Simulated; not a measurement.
# O4Na2Ni2, r2SCAN: a self-consistent calculation at fixed positions

Program: an electronic-structure code (development build), plane waves with its own PAW datasets. The cell is a known structure type with other elements put in, at an estimated volume. It was generated, and needn't be a real material.

## Input

Lengths are in Å, energies in eV and positions fractional. Keys for the starting density, mixing and convergence are left out.

```yaml
crystal:
  lattice:
    - [4.04207288, 5.14484615, 0.0]
    - [1.34782835, -5.14484615, 0.0]
    - [1.34602379, -0.03292232, 3.11552236]
  atoms:
    - { symbol: O, position: [0.3275, 0.0975, 0.92] }
    - { symbol: O, position: [0.8275, 0.5975, 0.92] }
    - { symbol: O, position: [0.1725, 0.4025, 0.08] }
    - { symbol: O, position: [0.6725, 0.9025, 0.08] }
    - { symbol: Na, position: [0.25, 0.75, 0.5] }
    - { symbol: Na, position: [0.75, 0.25, 0.5] }
    - { symbol: Ni, position: [0.0, 0.0, 0.0] }
    - { symbol: Ni, position: [0.5, 0.5, 0.0] }
kpoints:
  mp_grid: { grid: [4, 5, 6], shift: [0.0, 0.0, 0.0] }
magnetization:
  spin_polarized: true
scf:
  occupations: { method: fermi_dirac }
hamiltonian:
  pseudopotentials: { kind: paw }
  xc: r2scan
basis:
  ecutwfc: 500
```

## Result

- Free energy: -16942.2483 eV per cell, -2117.7810 eV per atom (its zero depends on the PAW datasets)
- Energy extrapolated to zero smearing: -16942.2345 eV per cell
- Valence electrons: 78
- k-points at the start of the run: 62
- Spin: collinear
- Total spin moment of the cell: about 2.0 μB

Electrons near each atom are the smooth valence density's integral over a sphere (radii in Å: O 0.95, Na 1.40, Ni 1.38). The spheres may overlap, only waves up to 11 Å⁻¹ are summed, and the values aren't ionic charges. The spin moments are the program's own, from other spheres that don't overlap.

| Atom | Electrons | Spin moment, μB |
|---|---|---|
| O 1 | 5.73 | 0.12 |
| O 2 | 5.73 | 0.12 |
| O 3 | 5.73 | 0.12 |
| O 4 | 5.73 | 0.12 |
| Na 5 | 8.57 | 0.00 |
| Na 6 | 8.57 | 0.00 |
| Ni 7 | 18.90 | 0.69 |
| Ni 8 | 18.90 | 0.69 |

Long-wave Fourier components of the smooth valence density, as its integral over the cell times exp(-iG·r), in electrons:

| h k l | d, Å | Re | Im |
|---|---|---|---|
| 1 -1 0 | 5.145 | 19.0 | 0.00 |
| 0 0 1 | 3.115 | 29.8 | 0.00 |
| 1 -1 -1 | 2.678 | 31.8 | 0.00 |
| 1 -1 1 | 2.652 | 47.3 | 0.00 |
| 2 -2 0 | 2.572 | 21.8 | 0.00 |
| 2 0 0 | 2.408 | 3.36 | 0.00 |
| 1 1 1 | 2.407 | 3.36 | 0.00 |
| 1 1 0 | 2.403 | 22.5 | 0.00 |
| 2 0 1 | 2.402 | 22.5 | 0.00 |
| 3 -1 0 | 2.010 | 41.1 | 0.00 |
| 0 2 1 | 2.010 | 40.9 | 0.00 |
| 0 2 0 | 2.002 | 14.4 | 0.00 |
| 3 -1 1 | 2.002 | 14.5 | 0.00 |
| 2 -2 -1 | 1.994 | -1.29 | 0.00 |

This state isn't known to be the ground state.
